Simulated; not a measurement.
# MoAl15N16, PBE: a self-consistent calculation at fixed positions

Program: an electronic-structure code (development build), plane waves with its own PAW datasets. The cell is a slab in vacuum. It was generated, and needn't be a real material.

## Input

Lengths are in Å, energies in eV and positions fractional. Keys for the starting density, mixing and convergence are left out.

```yaml
crystal:
  lattice:
    - [12.61988757, 0.0, 0.0]
    - [-6.30994379, 10.92914323, 0.0]
    - [0.0, 0.0, 12.0]
  atoms:
    - { symbol: Mo, position: [0.0, 0.0, 0.5], spin: 3.0 }
    - { symbol: Al, position: [0.0, 0.25, 0.5] }
    - { symbol: Al, position: [0.0, 0.5, 0.5] }
    - { symbol: Al, position: [0.0, 0.75, 0.5] }
    - { symbol: Al, position: [0.25, 0.0, 0.5] }
    - { symbol: Al, position: [0.25, 0.25, 0.5] }
    - { symbol: Al, position: [0.25, 0.5, 0.5] }
    - { symbol: Al, position: [0.25, 0.75, 0.5] }
    - { symbol: Al, position: [0.5, 0.0, 0.5] }
    - { symbol: Al, position: [0.5, 0.25, 0.5] }
    - { symbol: Al, position: [0.5, 0.5, 0.5] }
    - { symbol: Al, position: [0.5, 0.75, 0.5] }
    - { symbol: Al, position: [0.75, 0.0, 0.5] }
    - { symbol: Al, position: [0.75, 0.25, 0.5] }
    - { symbol: Al, position: [0.75, 0.5, 0.5] }
    - { symbol: Al, position: [0.75, 0.75, 0.5] }
    - { symbol: "N", position: [0.08544294, 0.17088588, 0.5] }
    - { symbol: "N", position: [0.083333333, 0.416666667, 0.5] }
    - { symbol: "N", position: [0.083333333, 0.666666667, 0.5] }
    - { symbol: "N", position: [0.08544294, 0.91455706, 0.5] }
    - { symbol: "N", position: [0.333333333, 0.166666667, 0.5] }
    - { symbol: "N", position: [0.333333333, 0.416666667, 0.5] }
    - { symbol: "N", position: [0.333333333, 0.666666667, 0.5] }
    - { symbol: "N", position: [0.333333333, 0.916666667, 0.5] }
    - { symbol: "N", position: [0.583333333, 0.166666667, 0.5] }
    - { symbol: "N", position: [0.583333333, 0.416666667, 0.5] }
    - { symbol: "N", position: [0.583333333, 0.666666667, 0.5] }
    - { symbol: "N", position: [0.583333333, 0.916666667, 0.5] }
    - { symbol: "N", position: [0.833333333, 0.166666667, 0.5] }
    - { symbol: "N", position: [0.833333333, 0.416666667, 0.5] }
    - { symbol: "N", position: [0.833333333, 0.666666667, 0.5] }
    - { symbol: "N", position: [0.82911412, 0.91455706, 0.5] }
kpoints:
  mp_grid: { grid: [2, 2, 1], shift: [0.0, 0.0, 0.0] }
magnetization:
  spin_polarized: true
scf:
  occupations: { method: fermi_dirac, width: 0.0232 }
hamiltonian:
  pseudopotentials: { kind: paw }
  xc: pbe
basis:
  ecutwfc: 420
```

## Result

- Free energy: -19185.6123 eV per cell, -599.5504 eV per atom (its zero depends on the PAW datasets)
- Energy extrapolated to zero smearing: -19185.5958 eV per cell
- Valence electrons: 139
- k-points at the start of the run: 2
- Spin: collinear
- Total spin moment of the cell: about 1.0 μB

Electrons near each atom are the smooth valence density's integral over a sphere (radii in Å: Mo 1.40, Al 1.40, N 1.02). The spheres may overlap, only waves up to 11 Å⁻¹ are summed, and the values aren't ionic charges. The spin moments are the program's own, from other spheres that don't overlap.

| Atom | Electrons | Spin moment, μB |
|---|---|---|
| Mo 1 | 13.39 | 0.41 |
| Al 2 | 3.30 | 0.00 |
| Al 3 | 3.26 | 0.00 |
| Al 4 | 3.30 | 0.00 |
| Al 5 | 3.30 | 0.00 |
| Al 6 | 3.30 | 0.00 |
| Al 7 | 3.26 | 0.00 |
| Al 8 | 3.26 | 0.00 |
| Al 9 | 3.26 | 0.00 |
| Al 10 | 3.26 | 0.00 |
| Al 11 | 3.26 | 0.00 |
| Al 12 | 3.26 | 0.00 |
| Al 13 | 3.30 | 0.00 |
| Al 14 | 3.26 | 0.00 |
| Al 15 | 3.26 | 0.00 |
| Al 16 | 3.30 | 0.00 |
| N 17 | 5.18 | 0.00 |
| N 18 | 5.08 | 0.00 |
| N 19 | 5.08 | 0.00 |
| N 20 | 5.18 | 0.00 |
| N 21 | 5.08 | 0.00 |
| N 22 | 5.08 | 0.00 |
| N 23 | 5.08 | 0.00 |
| N 24 | 5.08 | 0.00 |
| N 25 | 5.08 | 0.00 |
| N 26 | 5.08 | 0.00 |
| N 27 | 5.08 | 0.00 |
| N 28 | 5.08 | 0.00 |
| N 29 | 5.08 | 0.00 |
| N 30 | 5.08 | 0.00 |
| N 31 | 5.08 | 0.00 |
| N 32 | 5.18 | 0.00 |

Long-wave Fourier components of the smooth valence density, as its integral over the cell times exp(-iG·r), in electrons:

| h k l | d, Å | Re | Im |
|---|---|---|---|
| 0 0 1 | 12.000 | -132 | 0.00 |
| 0 1 0 | 10.929 | 10.6 | 0.04 |
| 1 0 0 | 10.929 | 10.6 | -0.04 |
| 1 -1 0 | 10.929 | 10.6 | 0.04 |
| 0 1 1 | 8.080 | -10.1 | -0.04 |
| 0 1 -1 | 8.080 | -10.1 | -0.04 |
| 1 0 1 | 8.080 | -10.1 | 0.04 |
| 1 0 -1 | 8.080 | -10.1 | 0.04 |
| 1 -1 1 | 8.080 | -10.1 | -0.04 |
| 1 -1 -1 | 8.080 | -10.1 | -0.04 |
| 1 -2 0 | 6.310 | 9.77 | 0.00 |
| 1 1 0 | 6.310 | 9.77 | 0.00 |
| 2 -1 0 | 6.310 | 9.77 | 0.00 |
| 0 0 2 | 6.000 | 115 | 0.00 |

This state isn't known to be the ground state.
